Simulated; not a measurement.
# Ba2F2ZnSb2, r2SCAN: a self-consistent calculation at fixed positions

Program: an electronic-structure code (development build), plane waves with its own PAW datasets. The cell is a crystal's, with a point defect. It was generated, and needn't be a real material.

## Input

Lengths are in Å, energies in eV and positions fractional. Keys for the starting density, mixing and convergence are left out.

```yaml
crystal:
  lattice:
    - [4.511544, -0.00177, -0.001136]
    - [-0.00177, 4.513824, 0.002198]
    - [-0.002504, 0.004844, 9.948595]
  atoms:
    - { symbol: Ba, position: [0.739315, 0.780786, 0.350396] }
    - { symbol: Ba, position: [0.283736, 0.239744, 0.63959] }
    - { symbol: F, position: [0.264761, 0.759564, 0.50025] }
    - { symbol: F, position: [0.713768, 0.251648, 0.504044] }
    - { symbol: Zn, position: [0.25035, 0.741449, 0.998694] }
    - { symbol: Sb, position: [0.240166, 0.241515, 0.158555] }
    - { symbol: Sb, position: [0.774783, 0.712274, 0.836769] }
kpoints:
  mp_grid: { grid: [4, 4, 2], shift: [0.5, 0.0, 0.0] }
magnetization:
  spin_polarized: false
scf:
  occupations: { method: cold, width: 0.0505 }
  lower_state_search: "off"
hamiltonian:
  pseudopotentials: { kind: paw }
  xc: r2scan
total_charge: 1
basis:
  ecutwfc: 500
```

## Result

- Free energy: -29887.1797 eV per cell, -4269.5971 eV per atom (its zero depends on the PAW datasets)
- Energy extrapolated to zero smearing: -29887.1805 eV per cell
- Valence electrons: 75
- k-points at the start of the run: 16
- Spin: not polarised

Electrons near each atom are the smooth valence density's integral over a sphere (radii in Å: Ba 1.40, F 0.96, Zn 1.40, Sb 1.40). The spheres may overlap, only waves up to 11 Å⁻¹ are summed, and the values aren't ionic charges.

| Atom | Electrons |
|---|---|
| Ba 1 | 7.29 |
| Ba 2 | 7.33 |
| F 3 | 6.72 |
| F 4 | 6.73 |
| Zn 5 | 11.07 |
| Sb 6 | 12.94 |
| Sb 7 | 12.93 |

Long-wave Fourier components of the smooth valence density, as its integral over the cell times exp(-iG·r), in electrons:

| h k l | d, Å | Re | Im |
|---|---|---|---|
| 0 0 1 | 9.949 | 1.96 | 0.18 |
| 0 0 2 | 4.974 | 9.85 | -0.73 |
| 0 1 0 | 4.514 | -0.83 | 9.60 |
| 1 0 0 | 4.511 | -1.18 | -10.2 |
| 0 1 1 | 4.112 | -12.6 | 6.33 |
| 1 0 -1 | 4.110 | 14.4 | -9.96 |
| 0 1 -1 | 4.109 | 7.26 | 12.9 |
| 1 0 1 | 4.108 | -6.13 | -9.40 |
| 0 1 2 | 3.344 | -24.9 | 6.03 |
| 1 0 -2 | 3.343 | 22.0 | -11.4 |
| 0 1 -2 | 3.341 | 25.7 | 9.96 |
| 1 0 2 | 3.341 | -27.2 | -8.48 |
| 0 0 3 | 3.316 | -14.4 | 0.57 |
| 1 -1 0 | 3.192 | 5.20 | -4.22 |

This state isn't known to be the ground state.
